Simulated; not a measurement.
# Rh4Ge2Ca4, PBE: a self-consistent calculation at fixed positions

Program: an electronic-structure code (development build), plane waves with its own PAW datasets. The cell is a known structure type with other elements put in, at an estimated volume. It was generated, and needn't be a real material.

## Input

Lengths are in Å, energies in eV and positions fractional. Keys for the starting density, mixing and convergence are left out.

```yaml
crystal:
  lattice:
    - [-5.005535, 0.0, 2.780282]
    - [0.0, 0.0, 5.560564]
    - [0.0, 7.65906, 2.780282]
  atoms:
    - { symbol: Rh, position: [0.82116, 0.56043, 0.25272] }
    - { symbol: Rh, position: [0.17884, 0.63431, 0.74728] }
    - { symbol: Rh, position: [0.67884, 0.63159, 0.75272] }
    - { symbol: Rh, position: [0.32116, 0.06315, 0.24728] }
    - { symbol: Ge, position: [0.0, 0.3574, 0.0] }
    - { symbol: Ge, position: [0.5, 0.6074, 0.5] }
    - { symbol: Ca, position: [0.83136, 0.97979, 0.40606] }
    - { symbol: Ca, position: [0.16864, 0.21721, 0.59394] }
    - { symbol: Ca, position: [0.66864, 0.06115, 0.90606] }
    - { symbol: Ca, position: [0.33136, 0.63585, 0.09394] }
kpoints:
  mp_grid: { grid: [4, 4, 3], shift: [0.0, 0.0, 0.5] }
magnetization:
  spin_polarized: false
scf:
  occupations: { method: fermi_dirac, width: 0.0266 }
  lower_state_search: "off"
hamiltonian:
  pseudopotentials: { kind: paw }
  xc: pbe
basis:
  ecutwfc: 420
```

## Result

- Free energy: -41475.1585 eV per cell, -4147.5159 eV per atom (its zero depends on the PAW datasets)
- Energy extrapolated to zero smearing: -41475.1478 eV per cell
- Valence electrons: 136
- k-points at the start of the run: 17
- Spin: not polarised

Electrons near each atom are the smooth valence density's integral over a sphere (radii in Å: Rh 1.40, Ge 1.40, Ca 1.40). The spheres may overlap, only waves up to 11 Å⁻¹ are summed, and the values aren't ionic charges.

| Atom | Electrons |
|---|---|
| Rh 1 | 16.30 |
| Rh 2 | 16.30 |
| Rh 3 | 16.30 |
| Rh 4 | 16.30 |
| Ge 5 | 13.13 |
| Ge 6 | 13.13 |
| Ca 7 | 8.48 |
| Ca 8 | 8.48 |
| Ca 9 | 8.48 |
| Ca 10 | 8.48 |

Long-wave Fourier components of the smooth valence density, as its integral over the cell times exp(-iG·r), in electrons:

| h k l | d, Å | Re | Im |
|---|---|---|---|
| 0 1 0 | 4.633 | -24.3 | 15.1 |
| 0 1 1 | 4.633 | -15.1 | -24.3 |
| 1 1 0 | 4.633 | -15.1 | -24.3 |
| 1 1 1 | 4.633 | -24.3 | 15.1 |
| 1 0 1 | 4.190 | 10.6 | 0.00 |
| 1 0 -1 | 4.190 | 10.6 | 0.00 |
| 0 0 2 | 3.829 | -19.0 | 0.00 |
| 0 1 2 | 3.521 | 4.97 | -7.42 |
| 0 1 -1 | 3.521 | 7.42 | 4.98 |
| 1 1 2 | 3.521 | 7.42 | 4.97 |
| 1 1 -1 | 3.521 | 4.98 | -7.42 |
| 1 0 2 | 3.042 | -19.7 | 0.00 |
| 1 0 -2 | 3.042 | 19.7 | 0.00 |
| 1 -1 0 | 2.813 | 2.54 | 6.89 |

This state isn't known to be the ground state.
